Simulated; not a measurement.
# Cs2Ni2Br6, r2SCAN: a self-consistent calculation at fixed positions

Program: an electronic-structure code (development build), plane waves with its own PAW datasets. The cell is a slab in vacuum. It was generated, and needn't be a real material.

## Input

Lengths are in Å, energies in eV and positions fractional. Keys for the starting density, mixing and convergence are left out.

```yaml
crystal:
  lattice:
    - [6.19805, 0.0, 0.0]
    - [0.215761, 7.288489, 0.0]
    - [0.0, 0.0, 21.38064686]
  atoms:
    - { symbol: Cs, position: [0.748962, 0.746181, 0.39755579] }
    - { symbol: Cs, position: [0.27561, 0.732692, 0.60244421] }
    - { symbol: Ni, position: [0.005985, 0.272593, 0.49586386], spin: 2.0 }
    - { symbol: Ni, position: [0.498984, 0.261703, 0.49269379], spin: 2.0 }
    - { symbol: Br, position: [0.271853, 0.273392, 0.59904587] }
    - { symbol: Br, position: [0.777227, 0.014938, 0.53567953] }
    - { symbol: Br, position: [0.252904, 0.014436, 0.45357318] }
    - { symbol: Br, position: [0.77417, 0.237523, 0.40608882] }
    - { symbol: Br, position: [0.263055, 0.469611, 0.44572239] }
    - { symbol: Br, position: [0.750225, 0.492671, 0.54412877] }
kpoints:
  mp_grid: { grid: [3, 3, 1], shift: [0.5, 0.0, 0.0] }
magnetization:
  spin_polarized: true
scf:
  occupations: { method: fermi_dirac }
hamiltonian:
  pseudopotentials: { kind: paw }
  xc: r2scan
efield:
  axis: 3
  dipole_correction: true
basis:
  ecutwfc: 500
```

## Result

- Free energy: -39831.0106 eV per cell, -3983.1011 eV per atom (its zero depends on the PAW datasets)
- Energy extrapolated to zero smearing: -39831.0105 eV per cell
- Valence electrons: 96
- k-points at the start of the run: 5
- Spin: collinear
- Total spin moment of the cell: about 4.0 μB

Electrons near each atom are the smooth valence density's integral over a sphere (radii in Å: Cs 1.40, Ni 1.38, Br 1.40). The spheres may overlap, only waves up to 11 Å⁻¹ are summed, and the values aren't ionic charges. The spin moments are the program's own, from other spheres that don't overlap.

| Atom | Electrons | Spin moment, μB |
|---|---|---|
| Cs 1 | 6.68 | 0.00 |
| Cs 2 | 6.68 | 0.00 |
| Ni 3 | 17.33 | 1.52 |
| Ni 4 | 17.30 | 1.52 |
| Br 5 | 6.11 | 0.11 |
| Br 6 | 6.16 | 0.11 |
| Br 7 | 6.16 | 0.12 |
| Br 8 | 6.19 | 0.12 |
| Br 9 | 6.24 | 0.09 |
| Br 10 | 6.17 | 0.10 |

Long-wave Fourier components of the smooth valence density, as the integral over the cell of the density times exp(-iG·r), in electrons:

| h k l | d, Å | Re | Im |
|---|---|---|---|
| 0 0 1 | 21.381 | -87.6 | -1.95 |
| 0 0 2 | 10.690 | 66.3 | 3.78 |
| 0 1 0 | 7.288 | -4.87 | -34.3 |
| 0 0 3 | 7.127 | -41.4 | -5.29 |
| 0 1 1 | 6.899 | 3.04 | 33.4 |
| 0 1 -1 | 6.899 | 5.73 | 35.6 |
| 1 0 0 | 6.195 | -0.62 | -0.72 |
| 0 1 2 | 6.022 | -0.39 | -33.1 |
| 0 1 -2 | 6.022 | -5.94 | -36.4 |
| 1 0 1 | 5.951 | 8.10 | -0.38 |
| 1 0 -1 | 5.951 | -7.35 | 1.21 |
| 1 0 2 | 5.360 | -9.77 | 1.31 |
| 1 0 -2 | 5.360 | 10.2 | -0.62 |
| 0 0 4 | 5.345 | 22.3 | 6.29 |

This state isn't known to be the ground state.
